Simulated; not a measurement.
# V2F4, PBE +U: a self-consistent calculation at fixed positions

Program: an electronic-structure code (development build), plane waves with its own PAW datasets. The cell is a known structure type with other elements put in, at an estimated volume. It was generated, and needn't be a real material.

## Input

Lengths are in Å, energies in eV and positions fractional. Keys for the starting density, mixing and convergence are left out.

```yaml
crystal:
  lattice:
    - [4.97429047, 0.0, 0.0]
    - [0.0, 4.97429047, 0.0]
    - [0.0, 0.0, 3.26985818]
  atoms:
    - { symbol: V, position: [0.0, 0.0, 0.0], spin: 3.0 }
    - { symbol: V, position: [0.5, 0.5, 0.5], spin: -3.0 }
    - { symbol: F, position: [0.304, 0.304, 0.0] }
    - { symbol: F, position: [0.696, 0.696, 0.0] }
    - { symbol: F, position: [0.804, 0.196, 0.5] }
    - { symbol: F, position: [0.196, 0.804, 0.5] }
kpoints:
  mp_grid: { grid: [4, 4, 6], shift: [0.0, 0.0, 0.5] }
magnetization:
  spin_polarized: true
scf:
  occupations: { method: fermi_dirac, width: 0.0138 }
hamiltonian:
  pseudopotentials: { kind: paw }
  xc: pbe
  hubbard:
    projectors: all-electron-ortho-atomic
    sites: [{ species: V, l: d, u_eff: 4.42 }]
basis:
  ecutwfc: 420
```

## Result

- Free energy: -9059.8024 eV per cell, -1509.9671 eV per atom (its zero depends on the PAW datasets)
- Energy extrapolated to zero smearing: -9059.8024 eV per cell
- Valence electrons: 54
- k-points at the start of the run: 21
- Spin: collinear
- Total spin moment of the cell: about 0.0 μB

Electrons near each atom are the smooth valence density's integral over a sphere (radii in Å: V 1.40, F 0.96). The spheres may overlap, only waves up to 11 Å⁻¹ are summed, and the values aren't ionic charges. The spin moments are the program's own, from other spheres that don't overlap.

| Atom | Electrons | Spin moment, μB |
|---|---|---|
| V 1 | 11.97 | 2.32 |
| V 2 | 11.97 | -2.32 |
| F 3 | 6.75 | -0.01 |
| F 4 | 6.75 | -0.01 |
| F 5 | 6.75 | 0.01 |
| F 6 | 6.75 | 0.01 |

Long-wave Fourier components of the smooth valence density, as its integral over the cell times exp(-iG·r), in electrons:

| h k l | d, Å | Re | Im |
|---|---|---|---|
| 1 1 0 | 3.517 | 20.9 | 0.00 |
| 1 -1 0 | 3.517 | 20.9 | 0.00 |
| 0 1 1 | 2.732 | 8.71 | 0.00 |
| 0 1 -1 | 2.732 | 8.71 | 0.00 |
| 1 0 1 | 2.732 | 8.71 | 0.00 |
| 1 0 -1 | 2.732 | 8.71 | 0.00 |
| 0 2 0 | 2.487 | -0.60 | 0.00 |
| 2 0 0 | 2.487 | -0.60 | 0.00 |
| 1 1 1 | 2.395 | -16.9 | 0.00 |
| 1 1 -1 | 2.395 | -16.9 | 0.00 |
| 1 -1 1 | 2.395 | 16.9 | 0.00 |
| 1 -1 -1 | 2.395 | 16.9 | 0.00 |
| 1 2 0 | 2.225 | 10.5 | 0.00 |
| 1 -2 0 | 2.225 | -10.5 | 0.00 |

This state isn't known to be the ground state.
